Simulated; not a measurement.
# Cl6Cs2Ag, PBEsol: a self-consistent calculation at fixed positions

Program: an electronic-structure code (development build), plane waves with its own PAW datasets. The cell is a crystal's, with a point defect. It was generated, and needn't be a real material.

## Input

Lengths are in Å, energies in eV and positions fractional. Keys for the starting density, mixing and convergence are left out.

```yaml
crystal:
  lattice:
    - [0.001661, 7.190814, 0.023673]
    - [7.184257, 0.001661, -0.013274]
    - [3.602905, 3.578498, -5.383851]
  atoms:
    - { symbol: Cl, position: [0.211271, 0.216375, 0.018414] }
    - { symbol: Cl, position: [0.20443, 0.806363, 0.997172] }
    - { symbol: Cl, position: [0.768453, 0.798032, 0.977091] }
    - { symbol: Cl, position: [0.798082, 0.233784, 0.007486] }
    - { symbol: Cs, position: [0.747288, 0.246405, 0.49645] }
    - { symbol: Cs, position: [0.270565, 0.764136, 0.50015] }
    - { symbol: Ag, position: [0.004926, 0.029135, 0.990644] }
    - { symbol: Cl, position: [0.283683, 0.299354, 0.428735] }
    - { symbol: Cl, position: [0.722188, 0.691633, 0.585623] }
kpoints:
  mp_grid: { grid: [3, 3, 4], shift: [0.0, 0.0, 0.5] }
magnetization:
  spin_polarized: false
scf:
  occupations: { method: fermi_dirac }
  lower_state_search: "off"
hamiltonian:
  pseudopotentials: { kind: paw }
  xc: pbesol
total_charge: -1
basis:
  ecutwfc: 420
```

## Result

- Free energy: -25063.9369 eV per cell, -2784.8819 eV per atom (its zero depends on the PAW datasets)
- Energy extrapolated to zero smearing: -25063.9322 eV per cell
- Valence electrons: 80
- k-points at the start of the run: 18
- Spin: not polarised

Electrons near each atom are the smooth valence density's integral over a sphere (radii in Å: Cl 1.28, Cs 1.40, Ag 1.40). The spheres may overlap, only waves up to 11 Å⁻¹ are summed, and the values aren't ionic charges.

| Atom | Electrons |
|---|---|
| Cl 1 | 6.31 |
| Cl 2 | 6.33 |
| Cl 3 | 6.16 |
| Cl 4 | 6.38 |
| Cs 5 | 6.70 |
| Cs 6 | 6.69 |
| Ag 7 | 18.73 |
| Cl 8 | 6.18 |
| Cl 9 | 6.17 |

Long-wave Fourier components of the smooth valence density, as its integral over the cell times exp(-iG·r), in electrons:

| h k l | d, Å | Re | Im |
|---|---|---|---|
| 1 0 0 | 6.000 | 19.0 | -0.27 |
| 0 1 1 | 5.988 | 17.7 | -2.35 |
| 0 1 0 | 5.968 | 18.8 | -3.61 |
| 1 0 1 | 5.963 | 18.7 | 0.62 |
| 0 0 1 | 5.389 | 16.4 | 1.29 |
| 1 1 1 | 5.083 | 16.0 | -3.95 |
| 1 -1 0 | 5.081 | 16.9 | 2.25 |
| 1 -1 -1 | 3.710 | 15.0 | 0.86 |
| 1 1 0 | 3.702 | 15.0 | -5.17 |
| 1 1 2 | 3.694 | 14.1 | -3.12 |
| 1 -1 1 | 3.684 | 16.0 | 3.82 |
| 2 0 1 | 3.595 | 15.3 | -2.56 |
| 0 2 1 | 3.592 | 14.4 | -1.85 |
| 1 0 -1 | 3.222 | 22.7 | -0.92 |

This state isn't known to be the ground state.
